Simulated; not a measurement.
# C4O4, r2SCANh: a self-consistent calculation at fixed positions

Program: an electronic-structure code (development build), plane waves with its own PAW datasets. The cell is strained, with displaced atoms. It was generated, and needn't be a real material.

## Input

Lengths are in Å, energies in eV and positions fractional. Keys for the starting density, mixing and convergence are left out.

```yaml
crystal:
  lattice:
    - [5.61098157, 0.13826285, -0.0949456]
    - [0.13826285, 5.80165816, -0.1193803]
    - [-0.0949456, -0.1193803, 5.85545541]
  atoms:
    - { symbol: C, position: [0.95830295, 0.953826, 0.96744628] }
    - { symbol: C, position: [0.53328051, 0.03558318, 0.44884818] }
    - { symbol: C, position: [0.46822962, 0.54306381, 0.04788347] }
    - { symbol: C, position: [0.04400051, 0.44782123, 0.52555022] }
    - { symbol: O, position: [0.05475753, 0.06959112, 0.06029916] }
    - { symbol: O, position: [0.42882833, 0.93696421, 0.54823259] }
    - { symbol: O, position: [0.58262879, 0.43289879, 0.92483638] }
    - { symbol: O, position: [0.9217819, 0.57476411, 0.4492376] }
kpoints:
  mp_grid: { grid: [2, 2, 2], shift: [0, 0, 0] }
magnetization:
  spin_polarized: false
scf:
  occupations: { method: gaussian, width: 0.2377 }
hamiltonian:
  pseudopotentials: { kind: paw }
  xc: r2scanh
basis:
  ecutwfc: 500
```

## Result

The hybrid ran on the mesh above. Its free energy and density were then corrected to a 3×3×3 mesh, by adding the change that an r2SCAN run showed between the two meshes.

- Free energy: -3271.0509 eV per cell, -408.8814 eV per atom (its zero depends on the PAW datasets)
- Valence electrons: 40
- k-points at the start of the run: 8
- Spin: not polarised

Electrons near each atom are the smooth valence density's integral over a sphere (radii in Å: C 1.06, O 0.95). The spheres may overlap, only waves up to 11 Å⁻¹ are summed, and the values aren't ionic charges.

| Atom | Electrons |
|---|---|
| C 1 | 5.45 |
| C 2 | 5.24 |
| C 3 | 4.68 |
| C 4 | 5.02 |
| O 5 | 6.27 |
| O 6 | 6.20 |
| O 7 | 6.00 |
| O 8 | 6.12 |

Long-wave Fourier components of the smooth valence density, as its integral over the cell times exp(-iG·r), in electrons:

| h k l | d, Å | Re | Im |
|---|---|---|---|
| 0 0 1 | 5.849 | -0.50 | -0.44 |
| 0 1 0 | 5.793 | 0.25 | 0.06 |
| 1 0 0 | 5.604 | 0.19 | 1.10 |
| 0 1 -1 | 4.200 | -0.19 | -3.74 |
| 1 1 0 | 4.127 | -0.01 | -5.40 |
| 1 0 -1 | 4.112 | 1.05 | 4.55 |
| 0 1 1 | 4.037 | 0.35 | -5.55 |
| 1 0 1 | 3.984 | 0.28 | -2.74 |
| 1 -1 0 | 3.936 | 0.31 | -5.06 |
| 1 1 -1 | 3.457 | 23.6 | -1.09 |
| 1 1 1 | 3.293 | 22.9 | 1.52 |
| 1 -1 1 | 3.272 | 22.8 | -0.02 |
| 1 -1 -1 | 3.258 | 20.9 | 1.03 |
| 0 0 2 | 2.925 | 19.8 | 0.92 |

This state isn't known to be the ground state.
